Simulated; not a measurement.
# Os2Sb4, PBE with spin-orbit coupling: a self-consistent calculation at fixed positions

Program: an electronic-structure code (development build), plane waves with its own PAW datasets. The cell is a known structure type with other elements put in, at an estimated volume. It was generated, and needn't be a real material.

## Input

Lengths are in Å, energies in eV and positions fractional. Keys for the starting density, mixing and convergence are left out.

```yaml
crystal:
  lattice:
    - [5.741887, 0.0, 0.0]
    - [0.0, 6.633386, 0.0]
    - [0.0, 0.0, 3.279707]
  atoms:
    - { symbol: Os, position: [0.0, 0.0, 0.0], spin: 2, spin_axis: [0.0, 0.0, 1.0] }
    - { symbol: Os, position: [0.5, 0.5, 0.5], spin: 2, spin_axis: [0.0, 0.0, 1.0] }
    - { symbol: Sb, position: [0.1614, 0.3725, 0.0] }
    - { symbol: Sb, position: [0.8386, 0.6275, 0.0] }
    - { symbol: Sb, position: [0.6614, 0.1275, 0.5] }
    - { symbol: Sb, position: [0.3386, 0.8725, 0.5] }
kpoints:
  mp_grid: { grid: [3, 3, 6], shift: [0.5, 0.0, 0.5] }
magnetization:
  noncollinear: true
  spin_orbit: true
scf:
  occupations: { method: fermi_dirac }
hamiltonian:
  pseudopotentials: { kind: paw_fr }
  xc: pbe
basis:
  ecutwfc: 420
```

## Result

- Free energy: -48773.8400 eV per cell, -8128.9733 eV per atom (its zero depends on the PAW datasets)
- Energy extrapolated to zero smearing: -48773.8368 eV per cell
- Valence electrons: 92
- k-points at the start of the run: 12
- Spin: spinor wavefunctions, with every site's spin moment under 0.01 μB

Electrons near each atom are the smooth valence density's integral over a sphere (radii in Å: Os 1.40, Sb 1.40). The spheres may overlap, only waves up to 11 Å⁻¹ are summed, and the values aren't ionic charges.

| Atom | Electrons |
|---|---|
| Os 1 | 14.94 |
| Os 2 | 14.94 |
| Sb 3 | 13.42 |
| Sb 4 | 13.42 |
| Sb 5 | 13.42 |
| Sb 6 | 13.42 |

Long-wave Fourier components of the smooth valence density, as its integral over the cell times exp(-iG·r), in electrons:

| h k l | d, Å | Re | Im |
|---|---|---|---|
| 1 1 0 | 4.341 | 7.60 | 0.00 |
| 1 -1 0 | 4.341 | 7.60 | 0.00 |
| 0 2 0 | 3.317 | 18.7 | 0.00 |
| 0 1 1 | 2.940 | -6.44 | 0.00 |
| 0 1 -1 | 2.940 | -6.44 | 0.00 |
| 1 2 0 | 2.872 | 28.8 | 0.00 |
| 1 -2 0 | 2.872 | -28.8 | 0.00 |
| 2 0 0 | 2.871 | 2.17 | 0.00 |
| 1 0 1 | 2.848 | 35.3 | 0.00 |
| 1 0 -1 | 2.848 | 35.3 | 0.00 |
| 2 1 0 | 2.635 | -20.4 | 0.00 |
| 2 -1 0 | 2.635 | 20.4 | 0.00 |
| 1 1 1 | 2.617 | -19.1 | 0.00 |
| 1 1 -1 | 2.617 | -19.1 | 0.00 |

This state isn't known to be the ground state.
